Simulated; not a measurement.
# ErV2O8K3, a composed functional: a self-consistent calculation at fixed positions

Program: an electronic-structure code (development build), plane waves with its own PAW datasets. The cell is strained, with displaced atoms. It was generated, and needn't be a real material.

## Input

Lengths are in Å, energies in eV and positions fractional. Keys for the starting density, mixing and convergence are left out.

```yaml
crystal:
  lattice:
    - [5.93702708, -0.05039237, 0.22075258]
    - [-3.01215464, 5.29553749, -0.10283468]
    - [0.28546757, 0.01126118, 7.45508101]
  atoms:
    - { symbol: Er, position: [0.00328777, 0.0015822, 0.49728047] }
    - { symbol: V, position: [0.66727873, 0.33432103, 0.74610749] }
    - { symbol: V, position: [0.33117423, 0.66391181, 0.25391079] }
    - { symbol: O, position: [0.67537599, 0.33298268, 0.95873673] }
    - { symbol: O, position: [0.33162397, 0.66514211, 0.03617572] }
    - { symbol: O, position: [0.34494336, 0.17457676, 0.67234152] }
    - { symbol: O, position: [0.8299675, 0.18334253, 0.67327151] }
    - { symbol: O, position: [0.82309474, 0.64905815, 0.67363053] }
    - { symbol: O, position: [0.17728175, 0.35406543, 0.32838849] }
    - { symbol: O, position: [0.17432288, 0.82499181, 0.32466868] }
    - { symbol: O, position: [0.65459775, 0.82419601, 0.32891956] }
    - { symbol: K, position: [0.67382504, 0.33629267, 0.28979801] }
    - { symbol: K, position: [0.33204552, 0.66915126, 0.70681142] }
    - { symbol: K, position: [0.99855637, 0.99846853, 0.00100434] }
kpoints:
  mp_grid: { grid: [4, 4, 3], shift: [0.5, 0.5, 0.5] }
magnetization:
  spin_polarized: false
scf:
  occupations: { method: fermi_dirac }
  lower_state_search: standard
hamiltonian:
  pseudopotentials: { kind: paw }
  xc: { exchange: r2scan, correlation: pbe }
basis:
  ecutwfc: 500
```

## Result

- Free energy: -27121.4302 eV per cell, -1937.2450 eV per atom (its zero depends on the PAW datasets)
- Energy extrapolated to zero smearing: -27121.2291 eV per cell
- Valence electrons: 123
- k-points at the start of the run: 24
- Spin: not polarised

Electrons near each atom are the smooth valence density's integral over a sphere (radii in Å: Er 1.40, V 1.40, O 0.95, K 1.40). The spheres may overlap, only waves up to 11 Å⁻¹ are summed, and the values aren't ionic charges.

| Atom | Electrons |
|---|---|
| Er 1 | 20.04 |
| V 2 | 15.08 |
| V 3 | 14.89 |
| O 4 | 5.83 |
| O 5 | 5.78 |
| O 6 | 5.74 |
| O 7 | 5.81 |
| O 8 | 5.76 |
| O 9 | 5.78 |
| O 10 | 5.81 |
| O 11 | 5.73 |
| K 12 | 7.86 |
| K 13 | 7.86 |
| K 14 | 7.80 |

Long-wave Fourier components of the smooth valence density, as its integral over the cell times exp(-iG·r), in electrons:

| h k l | d, Å | Re | Im |
|---|---|---|---|
| 0 0 1 | 7.439 | -21.8 | -0.20 |
| 0 1 0 | 5.270 | 5.06 | -0.12 |
| 1 -1 0 | 5.202 | 5.46 | -0.08 |
| 1 0 0 | 5.127 | 6.81 | -0.20 |
| 1 -1 1 | 4.398 | 1.79 | -0.32 |
| 1 0 1 | 4.361 | -33.3 | 0.07 |
| 0 1 1 | 4.308 | 2.41 | -0.08 |
| 0 1 -1 | 4.292 | -33.4 | 0.44 |
| 1 -1 -1 | 4.140 | -33.5 | 0.60 |
| 1 0 -1 | 4.095 | 2.03 | 1.06 |
| 0 0 2 | 3.720 | -15.0 | 0.57 |
| 1 -1 2 | 3.122 | 26.9 | 0.83 |
| 1 0 2 | 3.112 | 26.0 | 0.11 |
| 0 1 2 | 3.045 | 26.8 | 0.35 |

This state isn't known to be the ground state.
